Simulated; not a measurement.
# WC3H9, a composed functional: a self-consistent calculation at fixed positions

Program: an electronic-structure code (development build), plane waves with its own PAW datasets. The system is an isolated atom, molecule or cluster in a periodic box.

## Input

Lengths are in Å, energies in eV and positions fractional. Keys for the starting density, mixing and convergence are left out.

```yaml
crystal:
  lattice:
    - [13.359218, 0.0, 0.0]
    - [0.0, 16.344811, 0.0]
    - [0.0, 0.0, 15.746647]
  atoms:
    - { symbol: W, position: [0.517635142, 0.499428607, 0.485877146], spin: 1 }
    - { symbol: C, position: [0.533451218, 0.378354582, 0.419278592] }
    - { symbol: H, position: [0.461983854, 0.355695953, 0.404845289] }
    - { symbol: H, position: [0.585751252, 0.389813191, 0.362917682] }
    - { symbol: H, position: [0.573813325, 0.338580823, 0.464601327] }
    - { symbol: C, position: [0.496827754, 0.509467215, 0.620819977] }
    - { symbol: H, position: [0.414248748, 0.498902439, 0.639605391] }
    - { symbol: H, position: [0.537699731, 0.453766268, 0.648557597] }
    - { symbol: H, position: [0.525892186, 0.56204312, 0.647226908] }
    - { symbol: C, position: [0.506283849, 0.614976752, 0.410663017] }
    - { symbol: H, position: [0.432485634, 0.628574333, 0.386248282] }
    - { symbol: H, position: [0.535841194, 0.661419177, 0.447520375] }
    - { symbol: H, position: [0.552719576, 0.606550009, 0.351442403] }
kpoints:
  mp_grid: { grid: [1, 1, 1], shift: [0.0, 0.0, 0.0] }
magnetization:
  spin_polarized: true
scf:
  occupations: { method: gaussian, width: 0.0126 }
hamiltonian:
  pseudopotentials: { kind: paw }
  xc: { exchange: r2scan, correlation: pbesol }
basis:
  ecutwfc: 500
```

## Result

- Free energy: -11309.3128 eV per cell, -869.9471 eV per atom (its zero depends on the PAW datasets)
- Energy extrapolated to zero smearing: -11309.3128 eV per cell
- Valence electrons: 35
- k-points at the start of the run: 1
- Spin: collinear
- Total spin moment of the cell: about 3.0 μB

Electrons near each atom are the smooth valence density's integral over a sphere (radii in Å: W 1.40, C 1.06, H 0.66). The spheres may overlap, only waves up to 11 Å⁻¹ are summed, and the values aren't ionic charges. The spin moments are the program's own, from other spheres that don't overlap.

| Atom | Electrons | Spin moment, μB |
|---|---|---|
| W 1 | 12.24 | 1.44 |
| C 2 | 4.40 | -0.02 |
| H 3 | 0.93 | 0.01 |
| H 4 | 0.81 | 0.00 |
| H 5 | 0.86 | 0.00 |
| C 6 | 4.42 | -0.02 |
| H 7 | 0.80 | 0.01 |
| H 8 | 0.81 | 0.00 |
| H 9 | 0.95 | 0.00 |
| C 10 | 4.47 | -0.02 |
| H 11 | 0.89 | 0.01 |
| H 12 | 0.95 | 0.00 |
| H 13 | 0.83 | 0.00 |

Long-wave Fourier components of the smooth valence density, as its integral over the cell times exp(-iG·r), in electrons:

| h k l | d, Å | Re | Im |
|---|---|---|---|
| 0 1 0 | 16.345 | -30.0 | 0.07 |
| 0 0 1 | 15.747 | -29.6 | -3.47 |
| 1 0 0 | 13.359 | -33.2 | 3.09 |
| 0 1 1 | 11.340 | 25.5 | 1.60 |
| 0 1 -1 | 11.340 | 25.6 | -1.26 |
| 1 1 0 | 10.344 | 29.4 | -2.67 |
| 1 -1 0 | 10.344 | 27.7 | -2.26 |
| 1 0 1 | 10.187 | 29.3 | 0.46 |
| 1 0 -1 | 10.187 | 27.0 | -5.98 |
| 1 1 1 | 8.645 | -26.0 | 0.48 |
| 1 1 -1 | 8.645 | -24.1 | 3.89 |
| 1 -1 1 | 8.645 | -24.5 | 1.37 |
| 1 -1 -1 | 8.645 | -22.6 | 3.19 |
| 0 2 0 | 8.172 | 18.7 | -0.50 |

This state isn't known to be the ground state.
